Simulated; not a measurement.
# Si4Fe8V4, r2SCAN: a self-consistent calculation at fixed positions

Program: an electronic-structure code (development build), plane waves with its own PAW datasets. The cell is a slab in vacuum. It was generated, and needn't be a real material.

## Input

Lengths are in Å, energies in eV and positions fractional. Keys for the starting density, mixing and convergence are left out.

```yaml
crystal:
  lattice:
    - [3.974744, 0.0, 0.0]
    - [1.855844, -3.540287, 0.0]
    - [0.0, 0.0, 29.31985319]
  atoms:
    - { symbol: Si, position: [0.578602, 0.540125, 0.28990595] }
    - { symbol: Si, position: [0.887603, 0.904071, 0.39874579] }
    - { symbol: Si, position: [0.277177, 0.228502, 0.51217734] }
    - { symbol: Si, position: [0.587563, 0.591194, 0.62575491] }
    - { symbol: Fe, position: [0.540056, 0.57223, 0.37004955] }
    - { symbol: Fe, position: [0.950916, 0.885248, 0.48499774] }
    - { symbol: Fe, position: [0.239782, 0.241013, 0.5962458] }
    - { symbol: Fe, position: [0.606859, 0.557125, 0.71009405] }
    - { symbol: Fe, position: [0.915157, 0.842892, 0.31498492] }
    - { symbol: Fe, position: [0.182638, 0.214202, 0.42622314] }
    - { symbol: Fe, position: [0.575457, 0.550251, 0.537568] }
    - { symbol: Fe, position: [0.913424, 0.899235, 0.64883494] }
    - { symbol: V, position: [0.261582, 0.239794, 0.34301184] }
    - { symbol: V, position: [0.542926, 0.57075, 0.45136363] }
    - { symbol: V, position: [0.895737, 0.913473, 0.56670061] }
    - { symbol: V, position: [0.244661, 0.234436, 0.67614989] }
kpoints:
  mp_grid: { grid: [5, 5, 1], shift: [0.5, 0.0, 0.0] }
magnetization:
  spin_polarized: false
scf:
  occupations: { method: fermi_dirac }
  lower_state_search: "off"
hamiltonian:
  pseudopotentials: { kind: paw }
  xc: r2scan
efield:
  axis: 3
  dipole_correction: true
basis:
  ecutwfc: 500
```

## Result

- Free energy: -50108.4619 eV per cell, -3131.7789 eV per atom (its zero depends on the PAW datasets)
- Energy extrapolated to zero smearing: -50108.2262 eV per cell
- Valence electrons: 196
- k-points at the start of the run: 13
- Spin: not polarised

Electrons near each atom are the smooth valence density's integral over a sphere (radii in Å: Si 1.40, Fe 1.40, V 1.40). The spheres may overlap, only waves up to 11 Å⁻¹ are summed, and the values aren't ionic charges.

| Atom | Electrons |
|---|---|
| Si 1 | 3.38 |
| Si 2 | 3.92 |
| Si 3 | 3.90 |
| Si 4 | 3.88 |
| Fe 5 | 16.41 |
| Fe 6 | 16.27 |
| Fe 7 | 16.29 |
| Fe 8 | 15.41 |
| Fe 9 | 16.11 |
| Fe 10 | 16.34 |
| Fe 11 | 16.25 |
| Fe 12 | 16.22 |
| V 13 | 12.62 |
| V 14 | 12.64 |
| V 15 | 12.64 |
| V 16 | 12.43 |

Long-wave Fourier components of the smooth valence density, as its integral over the cell times exp(-iG·r), in electrons:

| h k l | d, Å | Re | Im |
|---|---|---|---|
| 0 0 1 | 29.320 | -137 | 5.27 |
| 0 0 2 | 14.660 | 22.1 | -1.33 |
| 0 0 3 | 9.773 | 41.6 | -5.21 |
| 0 0 4 | 7.330 | -22.8 | 2.53 |
| 0 0 5 | 5.864 | -18.0 | 6.18 |
| 0 0 6 | 4.887 | 20.8 | -6.12 |
| 0 0 7 | 4.189 | 7.90 | -5.95 |
| 0 0 8 | 3.665 | -26.8 | 15.0 |
| 0 1 0 | 3.540 | -5.04 | 6.05 |
| 1 0 0 | 3.520 | 2.80 | -0.13 |
| 0 1 1 | 3.515 | 6.16 | -2.95 |
| 0 1 -1 | 3.515 | -4.04 | -3.11 |
| 1 0 1 | 3.495 | -7.33 | 1.19 |
| 1 0 -1 | 3.495 | 0.16 | 3.61 |

This state isn't known to be the ground state.
